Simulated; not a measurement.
# P8I16, r2SCAN: a self-consistent calculation at fixed positions

Program: an electronic-structure code (development build), plane waves with its own PAW datasets. The cell is a slab in vacuum. It was generated, and needn't be a real material.

## Input

Lengths are in Å, energies in eV and positions fractional. Keys for the starting density, mixing and convergence are left out.

```yaml
crystal:
  lattice:
    - [7.198484, 0.0, 0.0]
    - [-2.151963, 7.424043, 0.0]
    - [0.0, 0.0, 26.7563]
  atoms:
    - { symbol: P, position: [0.85481, 0.012503, 0.099802] }
    - { symbol: P, position: [0.696788, 0.220733, 0.239156] }
    - { symbol: P, position: [0.544728, 0.439782, 0.37602] }
    - { symbol: P, position: [0.373824, 0.641001, 0.513146] }
    - { symbol: P, position: [0.984105, 0.181395, 0.04094] }
    - { symbol: P, position: [0.823704, 0.417895, 0.184526] }
    - { symbol: P, position: [0.678652, 0.619273, 0.319229] }
    - { symbol: P, position: [0.546014, 0.83978, 0.461828] }
    - { symbol: I, position: [0.588925, 0.838858, 0.047013] }
    - { symbol: I, position: [0.484208, 0.072073, 0.182825] }
    - { symbol: I, position: [0.311075, 0.268482, 0.329015] }
    - { symbol: I, position: [0.124911, 0.467154, 0.460456] }
    - { symbol: I, position: [0.246446, 0.375605, 0.095017] }
    - { symbol: I, position: [0.094471, 0.591962, 0.2355] }
    - { symbol: I, position: [0.890126, 0.775427, 0.364321] }
    - { symbol: I, position: [0.780748, 0.001866, 0.515325] }
    - { symbol: I, position: [0.102521, 0.843897, 0.097041] }
    - { symbol: I, position: [0.94602, 0.039656, 0.233275] }
    - { symbol: I, position: [0.76187, 0.25346, 0.37357] }
    - { symbol: I, position: [0.601915, 0.45515, 0.515952] }
    - { symbol: I, position: [0.75678, 0.373151, 0.0417] }
    - { symbol: I, position: [0.602799, 0.569675, 0.182766] }
    - { symbol: I, position: [0.44098, 0.823559, 0.327422] }
    - { symbol: I, position: [0.291225, 0.018659, 0.460948] }
kpoints:
  mp_grid: { grid: [3, 3, 1], shift: [0.5, 0.0, 0.0] }
magnetization:
  spin_polarized: false
scf:
  occupations: { method: fermi_dirac }
  lower_state_search: "off"
hamiltonian:
  pseudopotentials: { kind: paw }
  xc: r2scan
basis:
  ecutwfc: 500
```

## Result

- Free energy: -126518.4652 eV per cell, -5271.6027 eV per atom (its zero depends on the PAW datasets)
- Energy extrapolated to zero smearing: -126518.4639 eV per cell
- Valence electrons: 312
- k-points at the start of the run: 5
- Spin: not polarised

Electrons near each atom are the smooth valence density's integral over a sphere (radii in Å: P 1.39, I 1.40). The spheres may overlap, only waves up to 11 Å⁻¹ are summed, and the values aren't ionic charges.

| Atom | Electrons |
|---|---|
| P 1 | 4.65 |
| P 2 | 4.83 |
| P 3 | 5.01 |
| P 4 | 4.65 |
| P 5 | 4.60 |
| P 6 | 4.94 |
| P 7 | 5.15 |
| P 8 | 4.65 |
| I 9 | 15.10 |
| I 10 | 15.25 |
| I 11 | 15.27 |
| I 12 | 15.13 |
| I 13 | 15.08 |
| I 14 | 15.11 |
| I 15 | 15.44 |
| I 16 | 15.17 |
| I 17 | 15.08 |
| I 18 | 15.06 |
| I 19 | 15.14 |
| I 20 | 15.10 |
| I 21 | 15.08 |
| I 22 | 15.24 |
| I 23 | 15.06 |
| I 24 | 15.06 |

Long-wave Fourier components of the smooth valence density, as its integral over the cell times exp(-iG·r), in electrons:

| h k l | d, Å | Re | Im |
|---|---|---|---|
| 0 0 1 | 26.756 | -32.0 | -174 |
| 0 0 2 | 13.378 | 29.6 | -11.0 |
| 0 0 3 | 8.919 | -26.6 | -48.5 |
| 0 1 0 | 7.424 | 0.57 | -4.96 |
| 0 1 1 | 7.154 | -0.73 | 0.76 |
| 0 1 -1 | 7.154 | -0.62 | 4.61 |
| 1 0 0 | 6.914 | -14.9 | 20.9 |
| 1 0 1 | 6.694 | 12.0 | 4.33 |
| 1 0 -1 | 6.694 | 8.09 | 0.59 |
| 0 0 4 | 6.689 | 22.1 | -26.9 |
| 0 1 2 | 6.492 | -0.56 | -4.34 |
| 0 1 -2 | 6.492 | -3.71 | -7.78 |
| 1 0 2 | 6.142 | -4.03 | 10.5 |
| 1 0 -2 | 6.142 | -12.6 | 10.8 |

This state isn't known to be the ground state.
